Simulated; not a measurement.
# Rb3Au3Sn2, PBE: a self-consistent calculation at fixed positions

Program: an electronic-structure code (development build), plane waves with its own PAW datasets. The cell is a known structure type with other elements put in, then strained and with its atoms displaced. It was generated, and needn't be a real material.

## Input

Lengths are in Å, energies in eV and positions fractional. Keys for the starting density, mixing and convergence are left out.

```yaml
crystal:
  lattice:
    - [3.315482, 5.658976, -0.027347]
    - [-3.267785, 5.631438, -0.051982]
    - [-3.25604, 1.816568, 7.276686]
  atoms:
    - { symbol: Rb, position: [0.501057, 0.016042, 0.484962] }
    - { symbol: Rb, position: [0.077697, 0.841853, 0.241592] }
    - { symbol: Rb, position: [0.915453, 0.169715, 0.762101] }
    - { symbol: Au, position: [0.515968, 0.501426, 0.998679] }
    - { symbol: Au, position: [0.988449, 0.510555, 0.992647] }
    - { symbol: Au, position: [0.492239, 0.998875, 0.000351] }
    - { symbol: Sn, position: [0.263006, 0.486835, 0.749095] }
    - { symbol: Sn, position: [0.753111, 0.500979, 0.251101] }
kpoints:
  mp_grid: { grid: [3, 4, 3], shift: [0.0, 0.5, 0.5] }
magnetization:
  spin_polarized: false
scf:
  occupations: { method: gaussian, width: 0.0251 }
  lower_state_search: "off"
hamiltonian:
  pseudopotentials: { kind: paw }
  xc: pbe
basis:
  ecutwfc: 420
```

## Result

- Free energy: -61300.0694 eV per cell, -7662.5087 eV per atom (its zero depends on the PAW datasets)
- Energy extrapolated to zero smearing: -61300.0666 eV per cell
- Valence electrons: 112
- k-points at the start of the run: 18
- Spin: not polarised

Electrons near each atom are the smooth valence density's integral over a sphere (radii in Å: Rb 1.40, Au 1.40, Sn 1.40). The spheres may overlap, only waves up to 11 Å⁻¹ are summed, and the values aren't ionic charges.

| Atom | Electrons |
|---|---|
| Rb 1 | 7.44 |
| Rb 2 | 7.47 |
| Rb 3 | 7.47 |
| Au 4 | 17.86 |
| Au 5 | 17.83 |
| Au 6 | 17.86 |
| Sn 7 | 12.35 |
| Sn 8 | 12.40 |

Long-wave Fourier components of the smooth valence density, as its integral over the cell times exp(-iG·r), in electrons:

| h k l | d, Å | Re | Im |
|---|---|---|---|
| 0 0 1 | 7.301 | 45.7 | 0.20 |
| 1 0 0 | 5.523 | -11.9 | 2.35 |
| 1 1 0 | 5.485 | -11.6 | -2.24 |
| 0 1 1 | 5.467 | -9.85 | -0.08 |
| 1 0 -1 | 5.063 | -24.8 | 2.03 |
| 0 1 0 | 5.061 | -25.3 | -0.47 |
| 1 1 1 | 4.989 | -24.8 | -3.23 |
| 1 1 -1 | 3.958 | 6.12 | -3.24 |
| 1 0 1 | 3.951 | 6.34 | 1.76 |
| 0 1 2 | 3.911 | 6.60 | 1.03 |
| 0 0 2 | 3.651 | 16.5 | 2.62 |
| 0 1 -1 | 3.489 | -26.6 | 2.93 |
| 1 0 -2 | 3.476 | -24.7 | 1.11 |
| 1 1 2 | 3.437 | -24.9 | -3.27 |

This state isn't known to be the ground state.
